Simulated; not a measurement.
# Ru3B2Th, r2SCAN: a self-consistent calculation at fixed positions

Program: an electronic-structure code (development build), plane waves with its own PAW datasets. The cell matches entry 4331431 of the Crystallography Open Database, at 1.037 times its volume per atom.

## Input

Lengths are in Å, energies in eV and positions fractional. Keys for the starting density, mixing and convergence are left out.

```yaml
crystal:
  lattice:
    - [5.59573, 0.0, 0.0]
    - [-2.797865, 4.846046, 0.0]
    - [0.0, 0.0, 3.107614]
  atoms:
    - { symbol: Ru, position: [0.5, 0.0, 0.5] }
    - { symbol: Ru, position: [0.5, 0.5, 0.5] }
    - { symbol: Ru, position: [0.0, 0.5, 0.5] }
    - { symbol: B, position: [0.3333, 0.6667, 0.0] }
    - { symbol: B, position: [0.6666, 0.3333, 0.0] }
    - { symbol: Th, position: [0.0, 0.0, 0.0] }
kpoints:
  mp_grid: { grid: [4, 4, 6], shift: [0.0, 0.0, 0.0] }
magnetization:
  spin_polarized: false
scf:
  occupations: { method: tetrahedron }
  lower_state_search: "off"
hamiltonian:
  pseudopotentials: { kind: paw }
  xc: r2scan
basis:
  ecutwfc: 500
```

## Result

- Free energy: -31232.9735 eV per cell, -5205.4956 eV per atom (its zero depends on the PAW datasets)
- Valence electrons: 66
- k-points at the start of the run: 28
- Spin: not polarised

Electrons near each atom are the smooth valence density's integral over a sphere (radii in Å: Ru 1.40, B 1.15, Th 1.40). The spheres may overlap, only waves up to 11 Å⁻¹ are summed, and the values aren't ionic charges.

| Atom | Electrons |
|---|---|
| Ru 1 | 15.45 |
| Ru 2 | 15.45 |
| Ru 3 | 15.45 |
| B 4 | 3.00 |
| B 5 | 3.00 |
| Th 6 | 8.63 |

Long-wave Fourier components of the smooth valence density, as its integral over the cell times exp(-iG·r), in electrons:

| h k l | d, Å | Re | Im |
|---|---|---|---|
| 0 1 0 | 4.846 | -7.77 | 0.00 |
| 1 0 0 | 4.846 | -7.77 | 0.00 |
| 1 -1 0 | 4.846 | -7.77 | 0.00 |
| 0 0 1 | 3.108 | -23.0 | 0.00 |
| 1 1 0 | 2.798 | -3.56 | 0.00 |
| 1 -2 0 | 2.798 | -3.56 | 0.00 |
| 2 -1 0 | 2.798 | -3.56 | 0.00 |
| 0 1 1 | 2.616 | 10.1 | 0.00 |
| 0 1 -1 | 2.616 | 10.1 | 0.00 |
| 1 0 1 | 2.616 | 10.1 | 0.00 |
| 1 0 -1 | 2.616 | 10.1 | 0.00 |
| 1 -1 1 | 2.616 | 10.1 | 0.00 |
| 1 -1 -1 | 2.616 | 10.1 | 0.00 |
| 0 2 0 | 2.423 | 24.1 | 0.00 |

This state isn't known to be the ground state.
